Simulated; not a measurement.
# Co4N, PBE: a self-consistent calculation at fixed positions

Program: an electronic-structure code (development build), plane waves with its own PAW datasets. The cell is a known structure type with other elements put in, then strained and with its atoms displaced. It was generated, and needn't be a real material.

## Input

Lengths are in Å, energies in eV and positions fractional. Keys for the starting density, mixing and convergence are left out.

```yaml
crystal:
  lattice:
    - [2.981511, 3.128241, -0.038099]
    - [2.994127, -3.140255, 0.072997]
    - [-0.015668, 0.047502, -2.736898]
  atoms:
    - { symbol: Co, position: [0.177623, 0.806299, 0.465793] }
    - { symbol: Co, position: [0.82008, 0.1788, 0.519886] }
    - { symbol: "N", position: [0.00764, 0.998672, 0.960962] }
    - { symbol: Co, position: [0.296629, 0.264241, 0.995719] }
    - { symbol: Co, position: [0.738592, 0.708335, 0.006287] }
kpoints:
  mp_grid: { grid: [4, 4, 7], shift: [0.5, 0.0, 0.0] }
magnetization:
  spin_polarized: false
scf:
  occupations: { method: fermi_dirac, width: 0.0112 }
  lower_state_search: "off"
hamiltonian:
  pseudopotentials: { kind: paw }
  xc: pbe
basis:
  ecutwfc: 420
```

## Result

- Free energy: -20885.4700 eV per cell, -4177.0940 eV per atom (its zero depends on the PAW datasets)
- Energy extrapolated to zero smearing: -20885.4674 eV per cell
- Valence electrons: 73
- k-points at the start of the run: 56
- Spin: not polarised

Electrons near each atom are the smooth valence density's integral over a sphere (radii in Å: Co 1.39, N 1.02). The spheres may overlap, only waves up to 11 Å⁻¹ are summed, and the values aren't ionic charges.

| Atom | Electrons |
|---|---|
| Co 1 | 17.85 |
| Co 2 | 17.88 |
| N 3 | 5.92 |
| Co 4 | 17.51 |
| Co 5 | 17.49 |

Long-wave Fourier components of the smooth valence density, as its integral over the cell times exp(-iG·r), in electrons:

| h k l | d, Å | Re | Im |
|---|---|---|---|
| 0 1 0 | 4.332 | 10.3 | 0.12 |
| 1 0 0 | 4.316 | 11.3 | 0.48 |
| 1 -1 0 | 3.133 | 11.6 | -4.56 |
| 1 1 0 | 2.988 | 4.68 | 1.81 |
| 0 0 1 | 2.736 | 3.20 | -0.44 |
| 0 1 -1 | 2.348 | -13.7 | -1.06 |
| 1 0 1 | 2.327 | -13.1 | 0.22 |
| 1 0 -1 | 2.294 | -7.90 | -0.04 |
| 0 1 1 | 2.280 | -5.35 | -0.06 |
| 0 2 0 | 2.166 | -30.6 | -4.58 |
| 2 0 0 | 2.158 | -28.9 | 3.79 |
| 1 -1 1 | 2.097 | 32.0 | -3.52 |
| 1 1 -1 | 2.029 | -35.1 | -0.49 |
| 1 -1 -1 | 2.026 | 35.9 | -5.54 |

This state isn't known to be the ground state.
